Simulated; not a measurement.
# Tm2Lu2Se6, r2SCAN: a self-consistent calculation at fixed positions

Program: an electronic-structure code (development build), plane waves with its own PAW datasets. The cell is a known structure type with other elements put in, at an estimated volume. It was generated, and needn't be a real material.

## Input

Lengths are in Å, energies in eV and positions fractional. Keys for the starting density, mixing and convergence are left out.

```yaml
crystal:
  lattice:
    - [3.902516, 0.0, 0.0]
    - [1.951258, -6.331407, 0.0]
    - [0.0, 0.0, -9.612086]
  atoms:
    - { symbol: Tm, position: [0.74823, 0.50354, 0.75] }
    - { symbol: Tm, position: [0.25177, 0.49646, 0.25] }
    - { symbol: Lu, position: [0.0, 0.0, 0.0] }
    - { symbol: Lu, position: [0.0, 0.0, 0.5] }
    - { symbol: Se, position: [0.35622, 0.28756, 0.93766] }
    - { symbol: Se, position: [0.64378, 0.71244, 0.43766] }
    - { symbol: Se, position: [0.64378, 0.71244, 0.06234] }
    - { symbol: Se, position: [0.35622, 0.28756, 0.56234] }
    - { symbol: Se, position: [0.08646, 0.82708, 0.75] }
    - { symbol: Se, position: [0.91354, 0.17292, 0.25] }
kpoints:
  mp_grid: { grid: [5, 3, 2], shift: [0.0, 0.5, 0.5] }
magnetization:
  spin_polarized: false
scf:
  occupations: { method: fermi_dirac }
  lower_state_search: "off"
hamiltonian:
  pseudopotentials: { kind: paw }
  xc: r2scan
basis:
  ecutwfc: 500
```

## Result

- Free energy: -88219.3696 eV per cell, -8821.9370 eV per atom (its zero depends on the PAW datasets)
- Energy extrapolated to zero smearing: -88219.0060 eV per cell
- Valence electrons: 192
- k-points at the start of the run: 8
- Spin: not polarised

Electrons near each atom are the smooth valence density's integral over a sphere (radii in Å: Tm 1.40, Lu 1.40, Se 1.40). The spheres may overlap, only waves up to 11 Å⁻¹ are summed, and the values aren't ionic charges.

| Atom | Electrons |
|---|---|
| Tm 1 | 20.74 |
| Tm 2 | 20.74 |
| Lu 3 | 22.99 |
| Lu 4 | 22.99 |
| Se 5 | 15.17 |
| Se 6 | 15.17 |
| Se 7 | 15.17 |
| Se 8 | 15.17 |
| Se 9 | 15.29 |
| Se 10 | 15.29 |

Long-wave Fourier components of the smooth valence density, as its integral over the cell times exp(-iG·r), in electrons:

| h k l | d, Å | Re | Im |
|---|---|---|---|
| 0 1 0 | 6.331 | 3.77 | 0.00 |
| 0 1 1 | 5.287 | -4.94 | 0.00 |
| 0 1 -1 | 5.287 | 4.94 | 0.00 |
| 0 0 2 | 4.806 | 14.9 | 0.00 |
| 0 1 2 | 3.828 | 54.1 | 0.00 |
| 0 1 -2 | 3.828 | 54.1 | 0.00 |
| 1 0 0 | 3.729 | 28.4 | 0.00 |
| 1 1 0 | 3.729 | 28.4 | 0.00 |
| 1 0 1 | 3.477 | -7.13 | 0.00 |
| 1 0 -1 | 3.477 | 7.13 | 0.00 |
| 1 1 1 | 3.477 | 7.13 | 0.00 |
| 1 1 -1 | 3.477 | -7.13 | 0.00 |
| 0 2 0 | 3.166 | 14.5 | 0.00 |
| 0 2 1 | 3.007 | -24.3 | 0.00 |

This state isn't known to be the ground state.
